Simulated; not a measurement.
# In2Sb2, PBE: a self-consistent calculation at fixed positions

Program: an electronic-structure code (development build), plane waves with its own PAW datasets. The cell is strained, with displaced atoms. It was generated, and needn't be a real material.

## Input

Lengths are in Å, energies in eV and positions fractional. Keys for the starting density, mixing and convergence are left out.

```yaml
crystal:
  lattice:
    - [5.596827, 0.01247, 0.004149]
    - [0.012958, 5.804953, -0.019476]
    - [0.002264, -0.010228, 3.037737]
  atoms:
    - { symbol: In, position: [0.019294, 0.981363, 0.982538] }
    - { symbol: In, position: [0.045822, 0.465284, 0.968686] }
    - { symbol: Sb, position: [0.51448, 0.964082, 0.232615] }
    - { symbol: Sb, position: [0.553652, 0.544231, 0.226212] }
kpoints:
  mp_grid: { grid: [3, 3, 6], shift: [0.0, 0.0, 0.0] }
magnetization:
  spin_polarized: false
scf:
  occupations: { method: cold, width: 0.0198 }
  lower_state_search: "off"
hamiltonian:
  pseudopotentials: { kind: paw }
  xc: pbe
basis:
  ecutwfc: 420
```

## Result

- Free energy: -24163.0042 eV per cell, -6040.7510 eV per atom (its zero depends on the PAW datasets)
- Energy extrapolated to zero smearing: -24163.0042 eV per cell
- Valence electrons: 56
- k-points at the start of the run: 28
- Spin: not polarised

Electrons near each atom are the smooth valence density's integral over a sphere (radii in Å: In 1.40, Sb 1.40). The spheres may overlap, only waves up to 11 Å⁻¹ are summed, and the values aren't ionic charges.

| Atom | Electrons |
|---|---|
| In 1 | 11.54 |
| In 2 | 11.53 |
| Sb 3 | 13.33 |
| Sb 4 | 13.32 |

Long-wave Fourier components of the smooth valence density, as its integral over the cell times exp(-iG·r), in electrons:

| h k l | d, Å | Re | Im |
|---|---|---|---|
| 0 1 0 | 5.805 | 0.35 | 5.20 |
| 1 0 0 | 5.597 | -3.18 | 0.90 |
| 1 1 0 | 4.038 | -1.86 | -7.09 |
| 1 -1 0 | 4.020 | 1.42 | 5.02 |
| 0 0 1 | 3.038 | 17.4 | -15.5 |
| 0 2 0 | 2.902 | 28.8 | 3.98 |
| 2 0 0 | 2.798 | 27.5 | -12.3 |
| 0 1 -1 | 2.699 | -4.30 | 0.58 |
| 0 1 1 | 2.684 | 4.09 | -0.82 |
| 1 0 1 | 2.671 | 14.9 | 15.3 |
| 1 0 -1 | 2.668 | 7.21 | -19.7 |
| 1 2 0 | 2.581 | 0.72 | 5.00 |
| 1 -2 0 | 2.572 | -3.29 | -4.21 |
| 2 1 0 | 2.525 | 3.52 | 7.91 |

This state isn't known to be the ground state.
